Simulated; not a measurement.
# PbRuEu3, r2SCAN: a self-consistent calculation at fixed positions

Program: an electronic-structure code (development build), plane waves with its own PAW datasets. The cell is a known structure type with other elements put in, at an estimated volume. It was generated, and needn't be a real material.

## Input

Lengths are in Å, energies in eV and positions fractional. Keys for the starting density, mixing and convergence are left out.

```yaml
crystal:
  lattice:
    - [5.271605, 0.0, 0.0]
    - [0.0, 5.271605, 0.0]
    - [0.0, 0.0, 5.271605]
  atoms:
    - { symbol: Pb, position: [0.0, 0.0, 0.0] }
    - { symbol: Ru, position: [0.5, 0.5, 0.5] }
    - { symbol: Eu, position: [0.0, 0.5, 0.5] }
    - { symbol: Eu, position: [0.5, 0.0, 0.5] }
    - { symbol: Eu, position: [0.5, 0.5, 0.0] }
kpoints:
  mp_grid: { grid: [4, 4, 4], shift: [0.5, 0.5, 0.5] }
magnetization:
  spin_polarized: false
scf:
  occupations: { method: fermi_dirac }
  lower_state_search: standard
hamiltonian:
  pseudopotentials: { kind: paw }
  xc: r2scan
basis:
  ecutwfc: 500
```

## Result

- Free energy: -44131.7146 eV per cell, -8826.3429 eV per atom (its zero depends on the PAW datasets)
- Energy extrapolated to zero smearing: -44131.5791 eV per cell
- Valence electrons: 81
- k-points at the start of the run: 32 (the crystal's symmetry wasn't imposed)
- Spin: not polarised

Electrons near each atom are the smooth valence density's integral over a sphere (radii in Å: Pb 1.40, Ru 1.40, Eu 1.40). The spheres may overlap, only waves up to 11 Å⁻¹ are summed, and the values aren't ionic charges.

| Atom | Electrons |
|---|---|
| Pb 1 | 12.06 |
| Ru 2 | 15.69 |
| Eu 3 | 14.87 |
| Eu 4 | 14.87 |
| Eu 5 | 14.87 |

Long-wave Fourier components of the smooth valence density, as its integral over the cell times exp(-iG·r), in electrons:

| h k l | d, Å | Re | Im |
|---|---|---|---|
| 0 0 1 | 5.272 | -16.0 | 0.00 |
| 0 1 0 | 5.272 | -16.0 | 0.00 |
| 1 0 0 | 5.272 | -16.0 | 0.00 |
| 0 1 1 | 3.728 | 9.49 | 0.00 |
| 0 1 -1 | 3.728 | 9.49 | 0.00 |
| 1 0 1 | 3.728 | 9.49 | 0.00 |
| 1 0 -1 | 3.728 | 9.49 | 0.00 |
| 1 1 0 | 3.728 | 9.49 | 0.00 |
| 1 -1 0 | 3.728 | 9.49 | 0.00 |
| 1 1 1 | 3.044 | 26.9 | 0.00 |
| 1 1 -1 | 3.044 | 26.9 | 0.00 |
| 1 -1 1 | 3.044 | 26.9 | 0.00 |
| 1 -1 -1 | 3.044 | 26.9 | 0.00 |
| 0 0 2 | 2.636 | 40.4 | 0.00 |

This state isn't known to be the ground state.
